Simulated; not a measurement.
# K2Sb2O6, a composed functional: a self-consistent calculation at fixed positions

Program: an electronic-structure code (development build), plane waves with its own PAW datasets. The cell matches entry 1010566 of the Crystallography Open Database, at 0.996 times its volume per atom.

## Input

Lengths are in Å, energies in eV and positions fractional. Keys for the starting density, mixing and convergence are left out.

```yaml
crystal:
  lattice:
    - [2.106288, -4.922633, 0.0]
    - [2.106288, -2.010697, -4.493267]
    - [4.699241, 4.922633, 0.0]
  atoms:
    - { symbol: K, position: [0.712, 0.644, 0.068] }
    - { symbol: K, position: [0.288, 0.356, 0.932] }
    - { symbol: Sb, position: [0.322, 0.839, 0.483] }
    - { symbol: Sb, position: [0.678, 0.161, 0.517] }
    - { symbol: O, position: [0.75, 0.77, 0.66] }
    - { symbol: O, position: [0.14, 0.09, 0.66] }
    - { symbol: O, position: [0.43, 0.48, 0.66] }
    - { symbol: O, position: [0.25, 0.23, 0.34] }
    - { symbol: O, position: [0.86, 0.91, 0.34] }
    - { symbol: O, position: [0.57, 0.52, 0.34] }
kpoints:
  mp_grid: { grid: [4, 4, 3], shift: [0.0, 0.0, 0.0] }
magnetization:
  spin_polarized: false
scf:
  occupations: { method: fermi_dirac }
  lower_state_search: "off"
hamiltonian:
  pseudopotentials: { kind: paw }
  xc: { exchange: { slater: 0.59, pbe: 0.41 }, correlation: pbe }
basis:
  ecutwfc: 420
```

## Result

- Free energy: -19060.6438 eV per cell, -1906.0644 eV per atom (its zero depends on the PAW datasets)
- Energy extrapolated to zero smearing: -19060.6438 eV per cell
- Valence electrons: 84
- k-points at the start of the run: 26
- Spin: not polarised

Electrons near each atom are the smooth valence density's integral over a sphere (radii in Å: K 1.40, Sb 1.40, O 0.95). The spheres may overlap, only waves up to 11 Å⁻¹ are summed, and the values aren't ionic charges.

| Atom | Electrons |
|---|---|
| K 1 | 7.94 |
| K 2 | 7.94 |
| Sb 3 | 13.88 |
| Sb 4 | 13.88 |
| O 5 | 5.69 |
| O 6 | 5.69 |
| O 7 | 5.69 |
| O 8 | 5.69 |
| O 9 | 5.69 |
| O 10 | 5.69 |

Long-wave Fourier components of the smooth valence density, as its integral over the cell times exp(-iG·r), in electrons:

| h k l | d, Å | Re | Im |
|---|---|---|---|
| 0 0 1 | 6.063 | -29.8 | 0.00 |
| 1 1 0 | 4.493 | 3.23 | 0.00 |
| 0 1 0 | 4.493 | 3.23 | 0.00 |
| 1 0 -1 | 4.493 | 3.23 | 0.00 |
| 1 0 0 | 4.131 | -15.2 | 0.00 |
| 1 1 -1 | 4.131 | -15.2 | 0.00 |
| 0 1 1 | 4.131 | -15.2 | 0.00 |
| 1 1 1 | 3.247 | -18.2 | 0.00 |
| 0 1 -1 | 3.247 | -18.2 | 0.00 |
| 1 0 -2 | 3.247 | -18.2 | 0.00 |
| 0 0 2 | 3.031 | 12.2 | 0.00 |
| 0 1 2 | 2.862 | 10.1 | 0.00 |
| 1 0 1 | 2.862 | 10.1 | 0.00 |
| 1 1 -2 | 2.862 | 10.1 | 0.00 |

This state isn't known to be the ground state.
